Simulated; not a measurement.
# Ag2Fe2S4, HSE06: a self-consistent calculation at fixed positions

Program: an electronic-structure code (development build), plane waves with its own PAW datasets. The cell matches entry 9004979 of the Crystallography Open Database, at 1.031 times its volume per atom.

## Input

Lengths are in Å, energies in eV and positions fractional. Keys for the starting density, mixing and convergence are left out.

```yaml
crystal:
  lattice:
    - [-2.74660349, 2.74660349, 5.47992128]
    - [2.74660349, -2.74660349, 5.47992128]
    - [2.74660349, 2.74660349, -5.47992128]
  atoms:
    - { symbol: Ag, position: [0.0, 0.0, 0.0] }
    - { symbol: Ag, position: [0.75, 0.25, 0.5] }
    - { symbol: Fe, position: [0.5, 0.5, 0.0] }
    - { symbol: Fe, position: [0.25, 0.75, 0.5] }
    - { symbol: S, position: [0.375, 0.4107, 0.5357] }
    - { symbol: S, position: [0.5893, 0.125, 0.9643] }
    - { symbol: S, position: [0.875, 0.8393, 0.4643] }
    - { symbol: S, position: [0.1607, 0.625, 0.0357] }
kpoints:
  mp_grid: { grid: [2, 2, 3], shift: [0, 0, 0] }
magnetization:
  spin_polarized: false
scf:
  occupations: { method: fermi_dirac }
hamiltonian:
  pseudopotentials: { kind: paw }
  xc: hse06
basis:
  ecutwfc: 420
```

## Result

The hybrid ran on the mesh above. Its free energy and density were then corrected to a 4×4×5 mesh, by adding the change that a PBE run showed between the two meshes.

- Free energy: -27753.9185 eV per cell, -3469.2398 eV per atom (its zero depends on the PAW datasets)
- Valence electrons: 94
- k-points at the start of the run: 6
- Spin: not polarised

Electrons near each atom are the smooth valence density's integral over a sphere (radii in Å: Ag 1.40, Fe 1.40, S 1.32). The spheres may overlap, only waves up to 11 Å⁻¹ are summed, and the values aren't ionic charges.

| Atom | Electrons |
|---|---|
| Ag 1 | 18.14 |
| Ag 2 | 18.14 |
| Fe 3 | 15.73 |
| Fe 4 | 15.73 |
| S 5 | 5.43 |
| S 6 | 5.43 |
| S 7 | 5.43 |
| S 8 | 5.43 |

Long-wave Fourier components of the smooth valence density, as its integral over the cell times exp(-iG·r), in electrons:

| h k l | d, Å | Re | Im |
|---|---|---|---|
| 0 1 0 | 4.911 | 0.90 | -0.85 |
| 0 1 -1 | 4.911 | 0.86 | 0.90 |
| 1 0 0 | 4.911 | 0.85 | 0.90 |
| 1 0 -1 | 4.911 | 0.90 | -0.86 |
| 0 2 -1 | 3.169 | 49.6 | -11.2 |
| 1 1 0 | 3.169 | 49.7 | 11.1 |
| 1 1 -2 | 3.169 | 49.7 | 11.1 |
| 2 0 -1 | 3.169 | 49.6 | -11.2 |
| 1 2 -2 | 3.042 | 2.27 | -2.19 |
| 1 2 -1 | 3.042 | 2.18 | 2.27 |
| 2 1 -2 | 3.042 | 2.19 | 2.27 |
| 2 1 -1 | 3.042 | 2.27 | -2.18 |
| 1 -1 1 | 2.747 | 37.0 | 0.00 |
| 1 -1 -1 | 2.747 | 37.0 | 0.00 |

This state isn't known to be the ground state.
